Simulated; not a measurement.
# Bi7PdTi4, r2SCAN +U: a self-consistent calculation at fixed positions

Program: an electronic-structure code (development build), plane waves with its own PAW datasets. The cell is a crystal's, with a point defect. It was generated, and needn't be a real material.

## Input

Lengths are in Å, energies in eV and positions fractional. Keys for the starting density, mixing and convergence are left out.

```yaml
crystal:
  lattice:
    - [-5.684032, 0.018662, -0.001061]
    - [2.84381, 0.097367, 9.708996]
    - [2.825321, 5.177087, 0.057009]
  atoms:
    - { symbol: Bi, position: [0.061979, 0.093042, 0.257365] }
    - { symbol: Bi, position: [0.172777, 0.410902, 0.242596] }
    - { symbol: Bi, position: [0.965259, 0.915638, 0.749722] }
    - { symbol: Pd, position: [0.813442, 0.602086, 0.749783] }
    - { symbol: Bi, position: [0.459635, 0.244632, 0.915883] }
    - { symbol: Bi, position: [0.798957, 0.254394, 0.57772] }
    - { symbol: Bi, position: [0.543675, 0.746269, 0.084535] }
    - { symbol: Bi, position: [0.222732, 0.750213, 0.442688] }
    - { symbol: Ti, position: [0.501013, 0.995434, 0.248451] }
    - { symbol: Ti, position: [0.736907, 0.505175, 0.251668] }
    - { symbol: Ti, position: [0.488037, 0.006846, 0.739949] }
    - { symbol: Ti, position: [0.24109, 0.498572, 0.763455] }
kpoints:
  mp_grid: { grid: [4, 2, 4], shift: [0.5, 0.0, 0.5] }
magnetization:
  spin_polarized: false
scf:
  occupations: { method: fermi_dirac }
  lower_state_search: "off"
hamiltonian:
  pseudopotentials: { kind: paw }
  xc: r2scan
  hubbard:
    projectors: all-electron-ortho-atomic
    sites: [{ species: Ti, l: d, u_eff: 4.51 }]
basis:
  ecutwfc: 500
```

## Result

- Free energy: -103864.6886 eV per cell, -8655.3907 eV per atom (its zero depends on the PAW datasets)
- Energy extrapolated to zero smearing: -103864.5831 eV per cell
- Valence electrons: 171
- k-points at the start of the run: 16
- Spin: not polarised

Electrons near each atom are the smooth valence density's integral over a sphere (radii in Å: Bi 1.40, Pd 1.40, Ti 1.40). The spheres may overlap, only waves up to 11 Å⁻¹ are summed, and the values aren't ionic charges.

| Atom | Electrons |
|---|---|
| Bi 1 | 12.96 |
| Bi 2 | 12.96 |
| Bi 3 | 12.92 |
| Pd 4 | 17.13 |
| Bi 5 | 12.96 |
| Bi 6 | 12.96 |
| Bi 7 | 12.96 |
| Bi 8 | 12.94 |
| Ti 9 | 10.75 |
| Ti 10 | 10.68 |
| Ti 11 | 10.78 |
| Ti 12 | 10.68 |

Eigenvalues of the Hubbard occupation matrices (for one spin):

- Ti 9 3d: 0.14 0.14 0.16 0.31 0.68
- Ti 10 3d: 0.10 0.13 0.15 0.30 0.69
- Ti 11 3d: 0.13 0.15 0.22 0.28 0.65
- Ti 12 3d: 0.10 0.14 0.19 0.22 0.73

Long-wave Fourier components of the smooth valence density, as its integral over the cell times exp(-iG·r), in electrons:

| h k l | d, Å | Re | Im |
|---|---|---|---|
| 0 1 0 | 9.707 | -2.18 | 2.36 |
| 0 0 1 | 5.185 | -0.94 | 5.00 |
| 0 2 0 | 4.853 | 12.1 | -6.18 |
| 1 0 0 | 4.852 | -3.16 | 1.16 |
| 1 -1 0 | 4.829 | -8.32 | -4.40 |
| 1 -1 -1 | 4.828 | 2.00 | 0.94 |
| 1 0 -1 | 4.803 | -6.51 | -3.52 |
| 0 1 1 | 4.616 | -6.87 | -2.58 |
| 0 1 -1 | 4.533 | 3.45 | 1.42 |
| 1 1 0 | 3.975 | -11.2 | -5.66 |
| 1 -2 -1 | 3.963 | -1.87 | 0.68 |
| 1 -2 0 | 3.936 | -5.89 | -1.87 |
| 1 1 -1 | 3.921 | 5.40 | 4.51 |
| 0 2 1 | 3.583 | 5.74 | -1.04 |

A later search on this cell and these settings reached a state 1.2 meV per atom lower, so the state above isn't the ground state.
